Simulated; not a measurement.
# OHf, a composed functional: a self-consistent calculation at fixed positions

Program: an electronic-structure code (development build), plane waves with its own PAW datasets. The cell is a known structure type with other elements put in, then strained and with its atoms displaced. It was generated, and needn't be a real material.

## Input

Lengths are in Å, energies in eV and positions fractional. Keys for the starting density, mixing and convergence are left out.

```yaml
crystal:
  lattice:
    - [0.001236, 2.252329, 2.252185]
    - [2.247474, 0.005323, 2.248098]
    - [2.249072, 2.24984, 0.003725]
  atoms:
    - { symbol: O, position: [0.980113, 0.964257, 0.018433] }
    - { symbol: Hf, position: [0.481262, 0.498406, 0.482001] }
kpoints:
  mp_grid: { grid: [7, 7, 7], shift: [0.5, 0.5, 0.5] }
magnetization:
  spin_polarized: false
scf:
  occupations: { method: fermi_dirac }
  lower_state_search: "off"
hamiltonian:
  pseudopotentials: { kind: paw }
  xc:
    exchange: { pbe: { weight: 1.0, kappa: 0.535, mu: 0.1746 } }
    correlation: pbe
basis:
  ecutwfc: 420
```

## Result

- Free energy: -16214.9088 eV per cell, -8107.4544 eV per atom (its zero depends on the PAW datasets)
- Energy extrapolated to zero smearing: -16214.8908 eV per cell
- Valence electrons: 32
- k-points at the start of the run: 172
- Spin: not polarised

Electrons near each atom are the smooth valence density's integral over a sphere (radii in Å: O 0.95, Hf 1.40). The spheres may overlap, only waves up to 11 Å⁻¹ are summed, and the values aren't ionic charges.

| Atom | Electrons |
|---|---|
| O 1 | 5.79 |
| Hf 2 | 24.44 |

Long-wave Fourier components of the smooth valence density, as its integral over the cell times exp(-iG·r), in electrons:

| h k l | d, Å | Re | Im |
|---|---|---|---|
| 1 1 1 | 2.600 | -11.4 | -2.83 |
| 1 0 0 | 2.598 | -11.7 | -1.35 |
| 0 0 1 | 2.594 | -11.6 | -2.24 |
| 0 1 0 | 2.592 | -11.8 | 0.74 |
| 1 0 1 | 2.248 | 16.8 | 3.18 |
| 1 1 0 | 2.248 | 16.9 | 2.93 |
| 0 1 1 | 2.248 | 17.1 | 2.06 |
| 2 1 1 | 1.593 | 10.1 | 3.79 |
| 1 1 2 | 1.591 | 10.2 | 3.25 |
| 1 0 -1 | 1.590 | 10.7 | 0.55 |
| 1 2 1 | 1.589 | 10.3 | 3.08 |
| 1 -1 0 | 1.589 | 10.7 | 0.72 |
| 0 1 -1 | 1.587 | 10.6 | -0.18 |
| 2 1 2 | 1.357 | -4.22 | -2.49 |

This state isn't known to be the ground state.
